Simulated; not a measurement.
# Ba4Sb4Zn2, PBE: a self-consistent calculation at fixed positions

Program: an electronic-structure code (development build), plane waves with its own PAW datasets. The cell matches entry 4315626 of the Crystallography Open Database, at 1.009 times its volume per atom.

## Input

Lengths are in Å, energies in eV and positions fractional. Keys for the starting density, mixing and convergence are left out.

```yaml
crystal:
  lattice:
    - [0.0, 0.0, 6.980544]
    - [7.087664, -3.60672, 3.490272]
    - [7.087664, 3.60672, -3.490272]
  atoms:
    - { symbol: Ba, position: [0.29777, 0.06494, 0.66048] }
    - { symbol: Ba, position: [0.70223, 0.93506, 0.33952] }
    - { symbol: Ba, position: [0.20223, 0.66048, 0.06494] }
    - { symbol: Ba, position: [0.79777, 0.33952, 0.93506] }
    - { symbol: Sb, position: [0.29336, 0.81765, 0.40437] }
    - { symbol: Sb, position: [0.70664, 0.18235, 0.59563] }
    - { symbol: Sb, position: [0.20664, 0.40437, 0.81765] }
    - { symbol: Sb, position: [0.79336, 0.59563, 0.18235] }
    - { symbol: Zn, position: [0.25, 0.5, 0.5] }
    - { symbol: Zn, position: [0.75, 0.5, 0.5] }
kpoints:
  mp_grid: { grid: [4, 3, 3], shift: [0.0, 0.0, 0.0] }
magnetization:
  spin_polarized: false
scf:
  occupations: { method: fermi_dirac }
  lower_state_search: "off"
hamiltonian:
  pseudopotentials: { kind: paw }
  xc: pbe
basis:
  ecutwfc: 420
```

## Result

- Free energy: -56383.1274 eV per cell, -5638.3127 eV per atom (its zero depends on the PAW datasets)
- Energy extrapolated to zero smearing: -56383.1151 eV per cell
- Valence electrons: 124
- k-points at the start of the run: 14
- Spin: not polarised

Electrons near each atom are the smooth valence density's integral over a sphere (radii in Å: Ba 1.40, Sb 1.40, Zn 1.40). The spheres may overlap, only waves up to 11 Å⁻¹ are summed, and the values aren't ionic charges.

| Atom | Electrons |
|---|---|
| Ba 1 | 7.35 |
| Ba 2 | 7.35 |
| Ba 3 | 7.35 |
| Ba 4 | 7.35 |
| Sb 5 | 13.18 |
| Sb 6 | 13.18 |
| Sb 7 | 13.18 |
| Sb 8 | 13.18 |
| Zn 9 | 11.20 |
| Zn 10 | 11.20 |

Long-wave Fourier components of the smooth valence density, as its integral over the cell times exp(-iG·r), in electrons:

| h k l | d, Å | Re | Im |
|---|---|---|---|
| 0 1 1 | 7.088 | 26.9 | 0.00 |
| 0 0 1 | 6.429 | -27.0 | 0.00 |
| 0 1 0 | 6.429 | -27.0 | 0.00 |
| 1 0 -2 | 4.095 | -22.1 | 0.00 |
| 1 1 1 | 4.095 | -22.2 | 0.00 |
| 1 2 0 | 4.095 | 22.1 | 0.00 |
| 1 -1 -1 | 4.095 | 22.2 | 0.00 |
| 0 1 2 | 3.953 | -18.2 | 0.00 |
| 0 2 1 | 3.953 | -18.2 | 0.00 |
| 0 1 -1 | 3.607 | -31.8 | 0.00 |
| 0 2 2 | 3.544 | -36.7 | 0.00 |
| 2 1 -1 | 3.490 | 39.5 | 0.00 |
| 0 0 2 | 3.215 | 13.7 | 0.00 |
| 0 2 0 | 3.215 | 13.7 | 0.00 |

This state isn't known to be the ground state.
